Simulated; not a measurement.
# Pb4O4H4I4, a composed functional: a self-consistent calculation at fixed positions

Program: an electronic-structure code (development build), plane waves with its own PAW datasets. The cell is strained, with displaced atoms. It was generated, and needn't be a real material.

## Input

Lengths are in Å, energies in eV and positions fractional. Keys for the starting density, mixing and convergence are left out.

```yaml
crystal:
  lattice:
    - [7.780571, 0.011233, 0.129419]
    - [0.006045, 4.266734, -0.0103]
    - [0.173219, -0.025617, 10.367347]
  atoms:
    - { symbol: Pb, position: [0.82195, 0.247142, 0.580014] }
    - { symbol: Pb, position: [0.69161, 0.755198, 0.086418] }
    - { symbol: Pb, position: [0.326799, 0.242948, 0.91745] }
    - { symbol: Pb, position: [0.188454, 0.741245, 0.419265] }
    - { symbol: O, position: [0.880641, 0.742893, 0.476778] }
    - { symbol: O, position: [0.618978, 0.247937, 0.974645] }
    - { symbol: O, position: [0.400433, 0.74974, 0.034715] }
    - { symbol: O, position: [0.122703, 0.234666, 0.526149] }
    - { symbol: H, position: [0.753756, 0.751367, 0.409373] }
    - { symbol: H, position: [0.745766, 0.268783, 0.907301] }
    - { symbol: H, position: [0.268515, 0.743266, 0.087228] }
    - { symbol: H, position: [0.228076, 0.255735, 0.591037] }
    - { symbol: I, position: [0.553484, 0.269211, 0.325243] }
    - { symbol: I, position: [0.959004, 0.752039, 0.825964] }
    - { symbol: I, position: [0.052544, 0.253256, 0.180477] }
    - { symbol: I, position: [0.442696, 0.748876, 0.678416] }
kpoints:
  mp_grid: { grid: [3, 4, 2], shift: [0.0, 0.0, 0.5] }
magnetization:
  spin_polarized: false
scf:
  occupations: { method: fermi_dirac, width: 0.082 }
  lower_state_search: "off"
hamiltonian:
  pseudopotentials: { kind: paw }
  xc: { exchange: { slater: 0.5, rpbe: 0.5 }, correlation: vwn5 }
basis:
  ecutwfc: 420
```

## Result

- Free energy: -79457.3314 eV per cell, -4966.0832 eV per atom (its zero depends on the PAW datasets)
- Energy extrapolated to zero smearing: -79457.3314 eV per cell
- Valence electrons: 152
- k-points at the start of the run: 12
- Spin: not polarised

Electrons near each atom are the smooth valence density's integral over a sphere (radii in Å: Pb 1.40, O 0.95, H 0.66, I 1.40). The spheres may overlap, only waves up to 11 Å⁻¹ are summed, and the values aren't ionic charges.

| Atom | Electrons |
|---|---|
| Pb 1 | 11.84 |
| Pb 2 | 11.83 |
| Pb 3 | 11.83 |
| Pb 4 | 11.83 |
| O 5 | 5.62 |
| O 6 | 5.63 |
| O 7 | 5.66 |
| O 8 | 5.72 |
| H 9 | 0.60 |
| H 10 | 0.65 |
| H 11 | 0.70 |
| H 12 | 0.80 |
| I 13 | 15.13 |
| I 14 | 15.13 |
| I 15 | 15.13 |
| I 16 | 15.14 |

Long-wave Fourier components of the smooth valence density, as its integral over the cell times exp(-iG·r), in electrons:

| h k l | d, Å | Re | Im |
|---|---|---|---|
| 0 0 1 | 10.363 | -0.49 | -0.65 |
| 1 0 0 | 7.777 | -0.13 | -0.69 |
| 1 0 1 | 6.322 | -6.84 | 1.23 |
| 1 0 -1 | 6.123 | -10.1 | 0.68 |
| 0 0 2 | 5.181 | 10.0 | 0.09 |
| 1 0 2 | 4.380 | 10.7 | 1.04 |
| 0 1 0 | 4.267 | -1.16 | 0.12 |
| 1 0 -2 | 4.247 | -11.3 | 1.83 |
| 0 1 -1 | 3.952 | 22.2 | -1.58 |
| 0 1 1 | 3.938 | -19.6 | 2.61 |
| 2 0 0 | 3.889 | 14.6 | 0.94 |
| 1 1 0 | 3.745 | 1.80 | -0.03 |
| 1 -1 0 | 3.736 | 0.40 | -0.50 |
| 2 0 1 | 3.681 | -32.5 | 1.53 |

This state isn't known to be the ground state.
